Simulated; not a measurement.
# V4Co4HSi3, a composed functional: a self-consistent calculation at fixed positions

Program: an electronic-structure code (development build), plane waves with its own PAW datasets. The cell is a crystal's, with a point defect. It was generated, and needn't be a real material.

## Input

Lengths are in Å, energies in eV and positions fractional. Keys for the starting density, mixing and convergence are left out.

```yaml
crystal:
  lattice:
    - [5.909839, -0.106451, -0.019214]
    - [-0.064304, 3.593899, 0.029301]
    - [-0.022126, 0.055859, 6.722314]
  atoms:
    - { symbol: V, position: [0.022338, 0.23269, 0.821806] }
    - { symbol: V, position: [0.484104, 0.751136, 0.323877] }
    - { symbol: V, position: [0.534414, 0.232363, 0.680496] }
    - { symbol: V, position: [0.974074, 0.775635, 0.182474] }
    - { symbol: Co, position: [0.146062, 0.25579, 0.428618] }
    - { symbol: Co, position: [0.354179, 0.731658, 0.933961] }
    - { symbol: Co, position: [0.648886, 0.254788, 0.061894] }
    - { symbol: Co, position: [0.859943, 0.734188, 0.570571] }
    - { symbol: H, position: [0.260928, 0.247205, 0.117784] }
    - { symbol: Si, position: [0.226063, 0.757391, 0.623998] }
    - { symbol: Si, position: [0.759363, 0.24676, 0.374583] }
    - { symbol: Si, position: [0.73834, 0.74155, 0.881657] }
kpoints:
  mp_grid: { grid: [3, 5, 3], shift: [0.5, 0.0, 0.5] }
magnetization:
  spin_polarized: false
scf:
  occupations: { method: fermi_dirac }
  lower_state_search: "off"
hamiltonian:
  pseudopotentials: { kind: paw }
  xc: { exchange: r2scan, correlation: pbe }
basis:
  ecutwfc: 500
```

## Result

- Free energy: -34125.3830 eV per cell, -2843.7819 eV per atom (its zero depends on the PAW datasets)
- Energy extrapolated to zero smearing: -34125.2090 eV per cell
- Valence electrons: 133
- k-points at the start of the run: 23
- Spin: not polarised

Electrons near each atom are the smooth valence density's integral over a sphere (radii in Å: V 1.40, Co 1.39, H 0.66, Si 1.40). The spheres may overlap, only waves up to 11 Å⁻¹ are summed, and the values aren't ionic charges.

| Atom | Electrons |
|---|---|
| V 1 | 12.24 |
| V 2 | 12.19 |
| V 3 | 12.34 |
| V 4 | 12.16 |
| Co 5 | 17.11 |
| Co 6 | 16.94 |
| Co 7 | 17.28 |
| Co 8 | 17.46 |
| H 9 | 0.52 |
| Si 10 | 4.28 |
| Si 11 | 4.29 |
| Si 12 | 4.36 |

Long-wave Fourier components of the smooth valence density, as its integral over the cell times exp(-iG·r), in electrons:

| h k l | d, Å | Re | Im |
|---|---|---|---|
| 0 0 1 | 6.721 | -1.19 | 1.84 |
| 1 0 0 | 5.907 | 1.03 | 3.50 |
| 1 0 -1 | 4.450 | -16.0 | 1.39 |
| 1 0 1 | 4.424 | -15.3 | 1.15 |
| 0 1 0 | 3.592 | -0.15 | 0.81 |
| 0 0 2 | 3.361 | 12.9 | 2.02 |
| 0 1 1 | 3.189 | 6.84 | -0.61 |
| 0 1 -1 | 3.147 | -6.17 | 0.23 |
| 1 -1 0 | 3.119 | 0.24 | 0.40 |
| 1 1 0 | 3.021 | 2.31 | 0.45 |
| 2 0 0 | 2.954 | 14.7 | -1.34 |
| 1 0 -2 | 2.929 | -30.8 | 0.48 |
| 1 0 2 | 2.913 | 28.7 | -1.33 |
| 1 -1 -1 | 2.848 | -28.6 | 3.75 |

This state isn't known to be the ground state.
